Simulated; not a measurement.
# MnAs2Ir6, a composed functional: a self-consistent calculation at fixed positions

Program: an electronic-structure code (development build), plane waves with its own PAW datasets. The cell is a known structure type with other elements put in, at an estimated volume. It was generated, and needn't be a real material.

## Input

Lengths are in Å, energies in eV and positions fractional. Keys for the starting density, mixing and convergence are left out.

```yaml
crystal:
  lattice:
    - [5.210455, 0.0, 0.0]
    - [-2.605228, 4.512389, 0.0]
    - [0.0, 0.0, 5.252662]
  atoms:
    - { symbol: Mn, position: [0.0, 0.0, 0.0] }
    - { symbol: As, position: [0.33333, 0.66667, 0.5] }
    - { symbol: As, position: [0.66667, 0.33333, 0.5] }
    - { symbol: Ir, position: [0.6243, 0.0, 0.2913] }
    - { symbol: Ir, position: [0.0, 0.6243, 0.2913] }
    - { symbol: Ir, position: [0.3757, 0.3757, 0.2913] }
    - { symbol: Ir, position: [0.0, 0.3757, 0.7087] }
    - { symbol: Ir, position: [0.3757, 0.0, 0.7087] }
    - { symbol: Ir, position: [0.6243, 0.6243, 0.7087] }
kpoints:
  mp_grid: { grid: [3, 3, 2], shift: [0, 0, 0] }
magnetization:
  spin_polarized: false
scf:
  occupations: { method: fermi_dirac }
hamiltonian:
  pseudopotentials: { kind: paw }
  xc:
    exchange: hjs_pbesol
    correlation: pbesol
    exx: { coeff: 0.208, omega: 0.209 }
basis:
  ecutwfc: 420
```

## Result

The hybrid ran on the mesh above. Its free energy and density were then corrected to a 4×4×4 mesh, by adding the change that a PBEsol run showed between the two meshes.

- Free energy: -84465.5246 eV per cell, -9385.0583 eV per atom (its zero depends on the PAW datasets)
- Valence electrons: 147
- k-points at the start of the run: 6
- Spin: not polarised

Electrons near each atom are the smooth valence density's integral over a sphere (radii in Å: Mn 1.40, As 1.40, Ir 1.40). The spheres may overlap, only waves up to 11 Å⁻¹ are summed, and the values aren't ionic charges.

| Atom | Electrons |
|---|---|
| Mn 1 | 14.91 |
| As 2 | 20.37 |
| As 3 | 20.37 |
| Ir 4 | 17.28 |
| Ir 5 | 17.28 |
| Ir 6 | 17.28 |
| Ir 7 | 17.28 |
| Ir 8 | 17.28 |
| Ir 9 | 17.28 |

Long-wave Fourier components of the smooth valence density, as its integral over the cell times exp(-iG·r), in electrons:

| h k l | d, Å | Re | Im |
|---|---|---|---|
| 0 0 1 | 5.253 | -34.5 | 0.00 |
| 1 0 0 | 4.512 | -11.0 | 0.00 |
| 1 -1 0 | 4.512 | -11.0 | 0.00 |
| 0 1 0 | 4.512 | -11.0 | 0.00 |
| 1 0 1 | 3.423 | 24.5 | 0.00 |
| 1 0 -1 | 3.423 | 24.5 | 0.00 |
| 1 -1 1 | 3.423 | 24.5 | 0.00 |
| 1 -1 -1 | 3.423 | 24.5 | 0.00 |
| 0 1 1 | 3.423 | 24.5 | 0.00 |
| 0 1 -1 | 3.423 | 24.5 | 0.00 |
| 0 0 2 | 2.626 | -16.9 | 0.00 |
| 1 1 0 | 2.605 | 3.53 | 0.00 |
| 1 -2 0 | 2.605 | 3.53 | 0.00 |
| 2 -1 0 | 2.605 | 3.53 | 0.00 |

This state isn't known to be the ground state.
